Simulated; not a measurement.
# ZrBaO3SmB6, PBE: a self-consistent calculation at fixed positions

Program: an electronic-structure code (development build), plane waves with its own PAW datasets. The cell is a stack of two films. It was generated, and needn't be a real material.

## Input

Lengths are in Å, energies in eV and positions fractional. Keys for the starting density, mixing and convergence are left out.

```yaml
crystal:
  lattice:
    - [4.10323, 0.084536, -0.117603]
    - [-0.084536, -4.237922, 0.057374]
    - [-0.25587, -0.124829, 8.437891]
  atoms:
    - { symbol: Zr, position: [0.448139, 0.961654, 0.114449] }
    - { symbol: Ba, position: [0.958462, 0.454436, 0.347282] }
    - { symbol: O, position: [0.464947, 0.988666, 0.348118] }
    - { symbol: O, position: [0.437841, 0.491633, 0.129177] }
    - { symbol: O, position: [0.965141, 0.979677, 0.117537] }
    - { symbol: Sm, position: [0.159047, 0.47589, 0.764122] }
    - { symbol: B, position: [0.647498, 0.277937, 0.556846] }
    - { symbol: B, position: [0.640648, 0.674701, 0.5455] }
    - { symbol: B, position: [0.93668, 7.1e-05, 0.538386] }
    - { symbol: B, position: [0.336682, 0.966443, 0.557441] }
    - { symbol: B, position: [0.667073, 0.00722, 0.6834] }
    - { symbol: B, position: [0.630068, 0.995753, 0.87229] }
kpoints:
  mp_grid: { grid: [5, 4, 2], shift: [0.0, 0.5, 0.5] }
magnetization:
  spin_polarized: false
scf:
  occupations: { method: fermi_dirac }
  lower_state_search: "off"
hamiltonian:
  pseudopotentials: { kind: paw }
  xc: pbe
basis:
  ecutwfc: 420
```

## Result

- Free energy: -21011.5888 eV per cell, -1750.9657 eV per atom (its zero depends on the PAW datasets)
- Energy extrapolated to zero smearing: -21011.1914 eV per cell
- Valence electrons: 74
- k-points at the start of the run: 20
- Spin: not polarised

Electrons near each atom are the smooth valence density's integral over a sphere (radii in Å: Zr 1.40, Ba 1.40, O 0.95, Sm 1.40, B 1.15). The spheres may overlap, only waves up to 11 Å⁻¹ are summed, and the values aren't ionic charges.

| Atom | Electrons |
|---|---|
| Zr 1 | 10.73 |
| Ba 2 | 7.69 |
| O 3 | 5.67 |
| O 4 | 5.69 |
| O 5 | 5.70 |
| Sm 6 | 13.66 |
| B 7 | 3.69 |
| B 8 | 3.29 |
| B 9 | 3.55 |
| B 10 | 3.42 |
| B 11 | 3.86 |
| B 12 | 2.81 |

Long-wave Fourier components of the smooth valence density, as its integral over the cell times exp(-iG·r), in electrons:

| h k l | d, Å | Re | Im |
|---|---|---|---|
| 0 0 1 | 8.425 | -0.14 | -4.77 |
| 0 1 0 | 4.234 | 3.23 | -0.46 |
| 0 0 2 | 4.213 | -8.33 | -10.7 |
| 1 0 0 | 4.095 | -4.95 | -6.91 |
| 0 1 1 | 3.824 | 5.03 | -9.15 |
| 1 0 -1 | 3.770 | -7.28 | -12.8 |
| 0 1 -1 | 3.744 | 0.48 | 13.0 |
| 1 0 1 | 3.602 | 0.15 | 3.05 |
| 0 1 2 | 3.027 | 12.6 | -4.81 |
| 1 0 -2 | 3.026 | -4.14 | 2.12 |
| 1 -1 0 | 3.003 | -9.49 | 9.67 |
| 0 1 -2 | 2.947 | 7.38 | 8.46 |
| 1 1 0 | 2.888 | -8.99 | 4.37 |
| 1 -1 -1 | 2.885 | 13.0 | 4.00 |

This state isn't known to be the ground state.
